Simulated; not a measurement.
# Zn5V4Be, r2SCAN: a self-consistent calculation at fixed positions

Program: an electronic-structure code (development build), plane waves with its own PAW datasets. The cell is a crystal's, with a point defect. It was generated, and needn't be a real material.

## Input

Lengths are in Å, energies in eV and positions fractional. Keys for the starting density, mixing and convergence are left out.

```yaml
crystal:
  lattice:
    - [-0.016008, -0.048757, 3.248189]
    - [4.6738, -4.529895, 1.669349]
    - [4.567505, 4.407593, -1.713588]
  atoms:
    - { symbol: Zn, position: [0.336193, 0.003963, 0.663452] }
    - { symbol: Zn, position: [0.340814, 0.332278, 0.999127] }
    - { symbol: Zn, position: [0.632137, 0.015162, 0.347199] }
    - { symbol: Zn, position: [0.647852, 0.656365, 0.99376] }
    - { symbol: V, position: [0.000342, 0.338589, 0.329515] }
    - { symbol: V, position: [0.333158, 0.648754, 0.338746] }
    - { symbol: V, position: [0.044022, 0.65384, 0.656169] }
    - { symbol: V, position: [0.649414, 0.332449, 0.651374] }
    - { symbol: Zn, position: [0.002088, 0.999005, 0.993208] }
    - { symbol: Be, position: [0.067177, 0.057586, 0.252335] }
kpoints:
  mp_grid: { grid: [6, 3, 3], shift: [0.0, 0.0, 0.0] }
magnetization:
  spin_polarized: false
scf:
  occupations: { method: fermi_dirac }
  lower_state_search: "off"
hamiltonian:
  pseudopotentials: { kind: paw }
  xc: r2scan
basis:
  ecutwfc: 500
```

## Result

- Free energy: -28384.1459 eV per cell, -2838.4146 eV per atom (its zero depends on the PAW datasets)
- Energy extrapolated to zero smearing: -28384.0509 eV per cell
- Valence electrons: 114
- k-points at the start of the run: 28
- Spin: not polarised

Electrons near each atom are the smooth valence density's integral over a sphere (radii in Å: Zn 1.40, V 1.40, Be 1.31). The spheres may overlap, only waves up to 11 Å⁻¹ are summed, and the values aren't ionic charges.

| Atom | Electrons |
|---|---|
| Zn 1 | 11.53 |
| Zn 2 | 11.47 |
| Zn 3 | 12.18 |
| Zn 4 | 11.45 |
| V 5 | 12.59 |
| V 6 | 12.21 |
| V 7 | 12.19 |
| V 8 | 12.22 |
| Zn 9 | 11.70 |
| Be 10 | 4.58 |

Long-wave Fourier components of the smooth valence density, as its integral over the cell times exp(-iG·r), in electrons:

| h k l | d, Å | Re | Im |
|---|---|---|---|
| 0 1 0 | 6.492 | -2.71 | -3.31 |
| 0 0 1 | 6.318 | -4.15 | -1.20 |
| 0 1 1 | 4.619 | -0.91 | 1.02 |
| 0 1 -1 | 4.442 | 2.57 | 0.34 |
| 0 2 0 | 3.246 | 5.02 | -4.30 |
| 0 0 2 | 3.159 | 3.68 | 0.86 |
| 1 1 -1 | 3.080 | 2.79 | -4.17 |
| 1 0 -1 | 3.073 | -0.19 | 1.83 |
| 1 1 0 | 3.053 | 2.02 | 1.23 |
| 1 0 0 | 3.020 | -3.38 | -4.69 |
| 0 2 1 | 2.934 | -1.85 | 1.08 |
| 0 1 2 | 2.885 | -0.74 | 1.80 |
| 0 2 -1 | 2.842 | -0.49 | 1.81 |
| 0 1 -2 | 2.798 | 0.04 | 0.13 |

This state isn't known to be the ground state.
